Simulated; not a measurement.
# V2Si2Nd, a composed functional: a self-consistent calculation at fixed positions

Program: an electronic-structure code (development build), plane waves with its own PAW datasets. The cell is a known structure type with other elements put in, at an estimated volume. It was generated, and needn't be a real material.

## Input

Lengths are in Å, energies in eV and positions fractional. Keys for the starting density, mixing and convergence are left out.

```yaml
crystal:
  lattice:
    - [0.0, 4.149808, 0.0]
    - [4.149808, 0.0, 0.0]
    - [2.074904, 2.074904, -4.930321]
  atoms:
    - { symbol: V, position: [0.75, 0.25, 0.5] }
    - { symbol: V, position: [0.25, 0.75, 0.5] }
    - { symbol: Si, position: [0.39, 0.39, 0.22] }
    - { symbol: Si, position: [0.61, 0.61, 0.78] }
    - { symbol: Nd, position: [0.0, 0.0, 0.0] }
kpoints:
  mp_grid: { grid: [5, 5, 4], shift: [0.0, 0.0, 0.0] }
magnetization:
  spin_polarized: false
scf:
  occupations: { method: fermi_dirac }
  lower_state_search: "off"
hamiltonian:
  pseudopotentials: { kind: paw }
  xc: { exchange: { pbe: 0.87, rpw86: 0.13 }, correlation: lyp }
basis:
  ecutwfc: 420
```

## Result

- Free energy: -14440.2470 eV per cell, -2888.0494 eV per atom (its zero depends on the PAW datasets)
- Energy extrapolated to zero smearing: -14439.9729 eV per cell
- Valence electrons: 48
- k-points at the start of the run: 33
- Spin: not polarised

Electrons near each atom are the smooth valence density's integral over a sphere (radii in Å: V 1.40, Si 1.40, Nd 1.40). The spheres may overlap, only waves up to 11 Å⁻¹ are summed, and the values aren't ionic charges.

| Atom | Electrons |
|---|---|
| V 1 | 12.32 |
| V 2 | 12.32 |
| Si 3 | 3.91 |
| Si 4 | 3.91 |
| Nd 5 | 11.61 |

Long-wave Fourier components of the smooth valence density, as its integral over the cell times exp(-iG·r), in electrons:

| h k l | d, Å | Re | Im |
|---|---|---|---|
| 0 0 1 | 4.930 | -10.5 | 0.00 |
| 0 1 0 | 3.825 | 5.54 | 0.00 |
| 0 1 1 | 3.825 | 5.54 | 0.00 |
| 1 0 0 | 3.825 | 5.54 | 0.00 |
| 1 0 1 | 3.825 | 5.54 | 0.00 |
| 1 1 1 | 2.934 | -7.93 | 0.00 |
| 1 -1 0 | 2.934 | -7.93 | 0.00 |
| 0 1 2 | 2.577 | 5.91 | 0.00 |
| 0 1 -1 | 2.577 | 5.91 | 0.00 |
| 1 0 2 | 2.577 | 5.91 | 0.00 |
| 1 0 -1 | 2.577 | 5.91 | 0.00 |
| 1 1 0 | 2.522 | 19.8 | 0.00 |
| 1 1 2 | 2.522 | 19.8 | 0.00 |
| 1 -1 1 | 2.522 | 19.8 | 0.00 |

This state isn't known to be the ground state.
